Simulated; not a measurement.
# O6Cr2, r2SCANh: a self-consistent calculation at fixed positions

Program: an electronic-structure code (development build), plane waves with its own PAW datasets. The cell is strained, with displaced atoms. It was generated, and needn't be a real material.

## Input

Lengths are in Å, energies in eV and positions fractional. Keys for the starting density, mixing and convergence are left out.

```yaml
crystal:
  lattice:
    - [2.40048594, 4.25526412, -0.02318644]
    - [2.36897046, -4.23762621, 0.03777272]
    - [-0.01749196, 0.04091252, -5.84664271]
  atoms:
    - { symbol: O, position: [0.1382797, 0.45614877, 0.74777338] }
    - { symbol: O, position: [0.46011124, 0.14497404, 0.24690952] }
    - { symbol: Cr, position: [0.90363036, 0.10074433, 0.74989609] }
    - { symbol: Cr, position: [0.10334026, 0.90069174, 0.24909643] }
    - { symbol: O, position: [0.88763078, 0.88457575, 0.00131911] }
    - { symbol: O, position: [0.88190424, 0.88598003, 0.49880061] }
    - { symbol: O, position: [0.65944908, 0.21249872, 0.75121653] }
    - { symbol: O, position: [0.20708584, 0.66101865, 0.25184485] }
kpoints:
  mp_grid: { grid: [3, 3, 2], shift: [0, 0, 0] }
magnetization:
  spin_polarized: false
scf:
  occupations: { method: fermi_dirac, width: 0.12 }
hamiltonian:
  pseudopotentials: { kind: paw }
  xc: r2scanh
basis:
  ecutwfc: 500
```

## Result

The hybrid ran on the mesh above. Its free energy and density were then corrected to a 4×4×3 mesh, by adding the change that an r2SCAN run showed between the two meshes.

- Free energy: -10167.2787 eV per cell, -1270.9098 eV per atom (its zero depends on the PAW datasets)
- Valence electrons: 64
- k-points at the start of the run: 10
- Spin: not polarised

Electrons near each atom are the smooth valence density's integral over a sphere (radii in Å: O 0.95, Cr 1.40). The spheres may overlap, only waves up to 11 Å⁻¹ are summed, and the values aren't ionic charges.

| Atom | Electrons |
|---|---|
| O 1 | 5.84 |
| O 2 | 5.80 |
| Cr 3 | 16.98 |
| Cr 4 | 17.14 |
| O 5 | 5.74 |
| O 6 | 5.76 |
| O 7 | 5.75 |
| O 8 | 5.85 |

Long-wave Fourier components of the smooth valence density, as the integral over the cell of the density times exp(-iG·r), in electrons:

| h k l | d, Å | Re | Im |
|---|---|---|---|
| 0 0 1 | 5.846 | 0.07 | -0.08 |
| 1 -1 0 | 4.246 | 3.10 | -0.35 |
| 1 0 0 | 4.172 | 22.1 | 0.70 |
| 0 1 0 | 4.145 | 21.8 | 0.66 |
| 1 -1 1 | 3.459 | -24.5 | -0.23 |
| 1 -1 -1 | 3.413 | 24.4 | -0.68 |
| 0 1 -1 | 3.401 | -17.6 | 3.91 |
| 1 0 1 | 3.398 | -17.6 | 3.99 |
| 1 0 -1 | 3.393 | 17.6 | -4.10 |
| 0 1 1 | 3.362 | 17.8 | -4.02 |
| 0 0 2 | 2.923 | -26.4 | -0.25 |
| 2 -1 0 | 2.442 | 5.85 | 13.7 |
| 1 -2 0 | 2.426 | 6.13 | -13.0 |
| 1 -1 2 | 2.424 | 12.9 | 0.21 |

This state isn't known to be the ground state. Spin polarisation was switched off, and a magnetic state may lie much lower.
